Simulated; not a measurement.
# CrSb, a composed functional: a self-consistent calculation at fixed positions

Program: an electronic-structure code (development build), plane waves with its own PAW datasets. The cell is a known structure type with other elements put in, at an estimated volume. It was generated, and needn't be a real material.

## Input

Lengths are in Å, energies in eV and positions fractional. Keys for the starting density, mixing and convergence are left out.

```yaml
crystal:
  lattice:
    - [0.0, 2.996113, 2.996113]
    - [2.996113, 0.0, 2.996113]
    - [2.996113, 2.996113, 0.0]
  atoms:
    - { symbol: Cr, position: [0.0, 0.0, 0.0], spin: 3.0 }
    - { symbol: Sb, position: [0.25, 0.25, 0.25] }
kpoints:
  mp_grid: { grid: [3, 3, 3], shift: [0, 0, 0] }
magnetization:
  spin_polarized: true
scf:
  occupations: { method: fermi_dirac }
hamiltonian:
  pseudopotentials: { kind: paw }
  xc:
    exchange: pbe
    correlation: pbe
    exx: [{ coeff: 0.151, omega: 0.644 }, { coeff: 0.082 }]
basis:
  ecutwfc: 420
```

## Result

The hybrid ran on the mesh above. Its free energy and density were then corrected to a 5×5×5 mesh, by adding the change that a PBE run showed between the two meshes.

- Free energy: -9862.8932 eV per cell, -4931.4466 eV per atom (its zero depends on the PAW datasets)
- Valence electrons: 29
- k-points at the start of the run: 4
- Spin: collinear
- Total spin moment of the cell: about 3.0 μB

Electrons near each atom are the smooth valence density's integral over a sphere (radii in Å: Cr 1.40, Sb 1.40). The spheres may overlap, only waves up to 11 Å⁻¹ are summed, and the values aren't ionic charges. The spin moments are the program's own, from other spheres that don't overlap.

| Atom | Electrons | Spin moment, μB |
|---|---|---|
| Cr 1 | 13.22 | 3.24 |
| Sb 2 | 13.34 | -0.29 |

Long-wave Fourier components of the smooth valence density, as the integral over the cell of the density times exp(-iG·r), in electrons:

| h k l | d, Å | Re | Im |
|---|---|---|---|
| 0 1 0 | 3.460 | 10.2 | -9.93 |
| 1 0 0 | 3.460 | 10.2 | -9.93 |
| 1 1 1 | 3.460 | 10.2 | 9.93 |
| 0 0 1 | 3.460 | 10.2 | -9.93 |
| 0 1 1 | 2.996 | 0.49 | 0.00 |
| 1 0 1 | 2.996 | 0.49 | 0.00 |
| 1 1 0 | 2.996 | 0.49 | 0.00 |
| 0 1 -1 | 2.119 | 13.4 | 0.00 |
| 1 0 -1 | 2.119 | 13.4 | 0.00 |
| 1 1 2 | 2.119 | 13.4 | 0.00 |
| 1 2 1 | 2.119 | 13.4 | 0.00 |
| 1 -1 0 | 2.119 | 13.4 | 0.00 |
| 2 1 1 | 2.119 | 13.4 | 0.00 |
| 0 2 1 | 1.807 | 5.92 | 5.06 |

This state isn't known to be the ground state. The atoms' spin moments are those before the correction to the finer mesh.
